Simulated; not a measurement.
# Ir2CSi2Ag, a composed functional: a self-consistent calculation at fixed positions

Program: an electronic-structure code (development build), plane waves with its own PAW datasets. The cell is a known structure type with other elements put in, then strained and with its atoms displaced. It was generated, and needn't be a real material.

## Input

Lengths are in Å, energies in eV and positions fractional. Keys for the starting density, mixing and convergence are left out.

```yaml
crystal:
  lattice:
    - [-0.040719, 4.001985, -0.025657]
    - [3.967201, -0.040719, 0.008485]
    - [1.951825, 2.015153, -5.367806]
  atoms:
    - { symbol: Ir, position: [0.762562, 0.242708, 0.49545] }
    - { symbol: Ir, position: [0.261315, 0.710879, 0.504765] }
    - { symbol: C, position: [0.028841, 0.993978, 0.99575] }
    - { symbol: Si, position: [0.169028, 0.136485, 0.721594] }
    - { symbol: Si, position: [0.840136, 0.866096, 0.300691] }
    - { symbol: Ag, position: [0.506599, 0.525298, 0.008928] }
kpoints:
  mp_grid: { grid: [5, 5, 4], shift: [0.5, 0.0, 0.0] }
magnetization:
  spin_polarized: false
scf:
  occupations: { method: fermi_dirac }
  lower_state_search: "off"
hamiltonian:
  pseudopotentials: { kind: paw }
  xc: { exchange: b88, correlation: lyp }
basis:
  ecutwfc: 420
```

## Result

- Free energy: -33053.9629 eV per cell, -5508.9938 eV per atom (its zero depends on the PAW datasets)
- Energy extrapolated to zero smearing: -33053.9195 eV per cell
- Valence electrons: 65
- k-points at the start of the run: 51
- Spin: not polarised

Electrons near each atom are the smooth valence density's integral over a sphere (radii in Å: Ir 1.40, C 1.06, Si 1.40, Ag 1.40). The spheres may overlap, only waves up to 11 Å⁻¹ are summed, and the values aren't ionic charges.

| Atom | Electrons |
|---|---|
| Ir 1 | 16.57 |
| Ir 2 | 16.56 |
| C 3 | 4.39 |
| Si 4 | 5.55 |
| Si 5 | 5.37 |
| Ag 6 | 17.85 |

Long-wave Fourier components of the smooth valence density, as its integral over the cell times exp(-iG·r), in electrons:

| h k l | d, Å | Re | Im |
|---|---|---|---|
| 0 0 1 | 5.359 | -9.79 | -0.72 |
| 1 0 1 | 3.764 | -8.24 | 0.65 |
| 1 0 0 | 3.733 | -9.58 | -0.01 |
| 0 1 0 | 3.725 | -11.2 | 2.02 |
| 0 1 1 | 3.715 | -7.41 | 3.37 |
| 1 -1 0 | 2.846 | -2.16 | 5.09 |
| 1 1 1 | 2.789 | -2.81 | -4.87 |
| 1 0 2 | 2.682 | -11.6 | 1.84 |
| 0 0 2 | 2.679 | 30.0 | -0.94 |
| 0 1 -1 | 2.660 | -8.39 | 1.42 |
| 0 1 2 | 2.649 | -11.0 | 3.43 |
| 1 0 -1 | 2.648 | -11.3 | -0.68 |
| 1 -1 1 | 2.526 | 28.8 | -3.32 |
| 1 -1 -1 | 2.501 | 28.0 | -2.25 |

This state isn't known to be the ground state.
